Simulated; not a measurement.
# SbEr, r2SCAN: a self-consistent calculation at fixed positions

Program: an electronic-structure code (development build), plane waves with its own PAW datasets. The cell is a known structure type with other elements put in, then strained and with its atoms displaced. It was generated, and needn't be a real material.

## Input

Lengths are in Å, energies in eV and positions fractional. Keys for the starting density, mixing and convergence are left out.

```yaml
crystal:
  lattice:
    - [3.604602, 0.046228, 0.013423]
    - [0.046228, 3.598857, -0.057843]
    - [0.011331, -0.048828, 3.00811]
  atoms:
    - { symbol: Sb, position: [0.455613, 0.520627, 0.497461] }
    - { symbol: Er, position: [0.996137, 0.027498, 0.019259] }
kpoints:
  mp_grid: { grid: [5, 5, 6], shift: [0.0, 0.5, 0.0] }
magnetization:
  spin_polarized: true
scf:
  occupations: { method: fermi_dirac, width: 0.059 }
hamiltonian:
  pseudopotentials: { kind: paw }
  xc: r2scan
basis:
  ecutwfc: 500
```

## Result

- Free energy: -18599.2388 eV per cell, -9299.6194 eV per atom (its zero depends on the PAW datasets)
- Energy extrapolated to zero smearing: -18599.2339 eV per cell
- Valence electrons: 37
- k-points at the start of the run: 76
- Spin: collinear
- Total spin moment of the cell: about 2.9 μB

Electrons near each atom are the smooth valence density's integral over a sphere (radii in Å: Sb 1.40, Er 1.40). The spheres may overlap, only waves up to 11 Å⁻¹ are summed, and the values aren't ionic charges. The spin moments are the program's own, from other spheres that don't overlap.

| Atom | Electrons | Spin moment, μB |
|---|---|---|
| Sb 1 | 13.60 | -0.02 |
| Er 2 | 20.29 | 2.90 |

Long-wave Fourier components of the smooth valence density, as its integral over the cell times exp(-iG·r), in electrons:

| h k l | d, Å | Re | Im |
|---|---|---|---|
| 1 0 0 | 3.604 | 6.28 | -2.46 |
| 0 1 0 | 3.596 | 5.71 | -1.45 |
| 0 0 1 | 3.007 | 5.26 | -1.90 |
| 1 1 0 | 2.579 | 20.5 | -0.77 |
| 1 -1 0 | 2.513 | 19.3 | 5.46 |
| 0 1 -1 | 2.345 | 18.8 | -1.64 |
| 1 0 1 | 2.318 | 18.3 | 0.89 |
| 1 0 -1 | 2.300 | 18.2 | 3.47 |
| 0 1 1 | 2.271 | 17.7 | -4.09 |
| 1 1 -1 | 1.975 | 4.27 | -1.01 |
| 1 -1 1 | 1.956 | 4.68 | -1.55 |
| 1 1 1 | 1.941 | 3.91 | -3.50 |
| 1 -1 -1 | 1.902 | 4.05 | 0.93 |
| 2 0 0 | 1.802 | 13.1 | 3.10 |

This state isn't known to be the ground state. An open f shell has many self-consistent states, and a run often ends in a higher one.
